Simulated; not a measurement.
# Sr2Ru4Ir4, a composed functional: a self-consistent calculation at fixed positions

Program: an electronic-structure code (development build), plane waves with its own PAW datasets. The cell is a known structure type with other elements put in, at an estimated volume. It was generated, and needn't be a real material.

## Input

Lengths are in Å, energies in eV and positions fractional. Keys for the starting density, mixing and convergence are left out.

```yaml
crystal:
  lattice:
    - [0.0, 4.970033, 3.185282]
    - [0.0, -4.970033, 3.185282]
    - [5.667128, 0.0, -3.185282]
  atoms:
    - { symbol: Sr, position: [0.0, 0.0, 0.0] }
    - { symbol: Sr, position: [0.75, 0.25, 0.5] }
    - { symbol: Ru, position: [0.323, 0.677, 0.0] }
    - { symbol: Ru, position: [0.677, 0.323, 0.0] }
    - { symbol: Ru, position: [0.427, 0.573, 0.5] }
    - { symbol: Ru, position: [0.073, 0.927, 0.5] }
    - { symbol: Ir, position: [0.3698, 0.3698, 0.7396] }
    - { symbol: Ir, position: [0.6302, 0.6302, 0.2604] }
    - { symbol: Ir, position: [0.3802, 0.8802, 0.7604] }
    - { symbol: Ir, position: [0.1198, 0.6198, 0.2396] }
kpoints:
  mp_grid: { grid: [2, 2, 2], shift: [0, 0, 0] }
magnetization:
  spin_polarized: false
scf:
  occupations: { method: fermi_dirac }
hamiltonian:
  pseudopotentials: { kind: paw }
  xc: { preset: r2scan0, exx: 0.271 }
basis:
  ecutwfc: 500
```

## Result

The hybrid ran on the mesh above. Its free energy and density were then corrected to a 4×4×3 mesh, by adding the change that an r2SCAN run showed between the two meshes.

- Free energy: -78434.4558 eV per cell, -7843.4456 eV per atom (its zero depends on the PAW datasets)
- Valence electrons: 152
- k-points at the start of the run: 5
- Spin: not polarised

Electrons near each atom are the smooth valence density's integral over a sphere (radii in Å: Sr 1.40, Ru 1.40, Ir 1.40). The spheres may overlap, only waves up to 11 Å⁻¹ are summed, and the values aren't ionic charges.

| Atom | Electrons |
|---|---|
| Sr 1 | 8.08 |
| Sr 2 | 8.08 |
| Ru 3 | 16.31 |
| Ru 4 | 16.31 |
| Ru 5 | 16.31 |
| Ru 6 | 16.31 |
| Ir 7 | 16.95 |
| Ir 8 | 16.95 |
| Ir 9 | 16.95 |
| Ir 10 | 16.95 |

Long-wave Fourier components of the smooth valence density, as its integral over the cell times exp(-iG·r), in electrons:

| h k l | d, Å | Re | Im |
|---|---|---|---|
| 0 1 0 | 4.848 | -23.2 | 23.2 |
| 0 1 -1 | 4.848 | -23.2 | -23.2 |
| 1 0 0 | 4.848 | -23.2 | -23.2 |
| 1 0 -1 | 4.848 | -23.2 | 23.2 |
| 1 -1 1 | 3.737 | -19.4 | 0.00 |
| 1 -1 -1 | 3.737 | -19.4 | 0.00 |
| 0 1 1 | 3.089 | 11.7 | 11.7 |
| 0 1 -2 | 3.089 | 11.7 | -11.7 |
| 1 0 1 | 3.089 | 11.7 | -11.7 |
| 1 0 -2 | 3.089 | 11.7 | 11.7 |
| 1 -2 0 | 2.845 | 9.48 | -9.48 |
| 1 -2 1 | 2.845 | 9.48 | 9.48 |
| 2 -1 0 | 2.845 | 9.48 | -9.48 |
| 2 -1 -1 | 2.845 | 9.48 | 9.48 |

This state isn't known to be the ground state.
